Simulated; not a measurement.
# Mn2K2As2, r2SCAN: a self-consistent calculation at fixed positions

Program: an electronic-structure code (development build), plane waves with its own PAW datasets. The cell is a known structure type with other elements put in, then strained and with its atoms displaced. It was generated, and needn't be a real material.

## Input

Lengths are in Å, energies in eV and positions fractional. Keys for the starting density, mixing and convergence are left out.

```yaml
crystal:
  lattice:
    - [4.191472, -0.055543, -0.016972]
    - [-0.055543, 4.345447, 0.011055]
    - [-0.030442, 0.01983, 7.248429]
  atoms:
    - { symbol: Mn, position: [0.979234, 4.6e-05, 0.989171] }
    - { symbol: Mn, position: [0.472044, 0.493832, 0.939441] }
    - { symbol: K, position: [0.449117, 0.956954, 0.639778] }
    - { symbol: K, position: [0.934196, 0.468861, 0.342561] }
    - { symbol: As, position: [0.562483, 0.035297, 0.226626] }
    - { symbol: As, position: [0.959755, 0.509679, 0.826847] }
kpoints:
  mp_grid: { grid: [4, 4, 3], shift: [0.5, 0.5, 0.0] }
magnetization:
  spin_polarized: false
scf:
  occupations: { method: methfessel_paxton, width: 0.0223 }
  lower_state_search: "off"
hamiltonian:
  pseudopotentials: { kind: paw }
  xc: r2scan
basis:
  ecutwfc: 500
```

## Result

- Free energy: -20618.9225 eV per cell, -3436.4871 eV per atom (its zero depends on the PAW datasets)
- Energy extrapolated to zero smearing: -20618.9226 eV per cell
- Valence electrons: 78
- k-points at the start of the run: 24
- Spin: not polarised

Electrons near each atom are the smooth valence density's integral over a sphere (radii in Å: Mn 1.40, K 1.40, As 1.40). The spheres may overlap, only waves up to 11 Å⁻¹ are summed, and the values aren't ionic charges.

| Atom | Electrons |
|---|---|
| Mn 1 | 14.36 |
| Mn 2 | 14.56 |
| K 3 | 7.94 |
| K 4 | 7.99 |
| As 5 | 14.09 |
| As 6 | 14.56 |

Long-wave Fourier components of the smooth valence density, as the integral over the cell of the density times exp(-iG·r), in electrons:

| h k l | d, Å | Re | Im |
|---|---|---|---|
| 0 0 1 | 7.248 | 26.2 | 4.13 |
| 0 1 0 | 4.344 | -0.33 | -1.97 |
| 1 0 0 | 4.190 | 0.35 | 7.66 |
| 0 1 1 | 3.735 | -8.46 | -16.3 |
| 0 1 -1 | 3.718 | 1.81 | 14.6 |
| 1 0 -1 | 3.641 | -0.77 | -6.35 |
| 0 0 2 | 3.624 | -1.08 | 15.2 |
| 1 0 1 | 3.615 | 10.8 | 9.22 |
| 1 -1 0 | 3.056 | -9.14 | 0.03 |
| 1 1 0 | 2.978 | -6.01 | 1.83 |
| 1 -1 -1 | 2.825 | 16.1 | -3.69 |
| 1 -1 1 | 2.806 | 22.0 | 7.98 |
| 0 1 2 | 2.790 | 1.43 | -23.2 |
| 0 1 -2 | 2.776 | -1.09 | 26.1 |

This state isn't known to be the ground state. Spin polarisation was switched off, and a magnetic state may lie much lower.
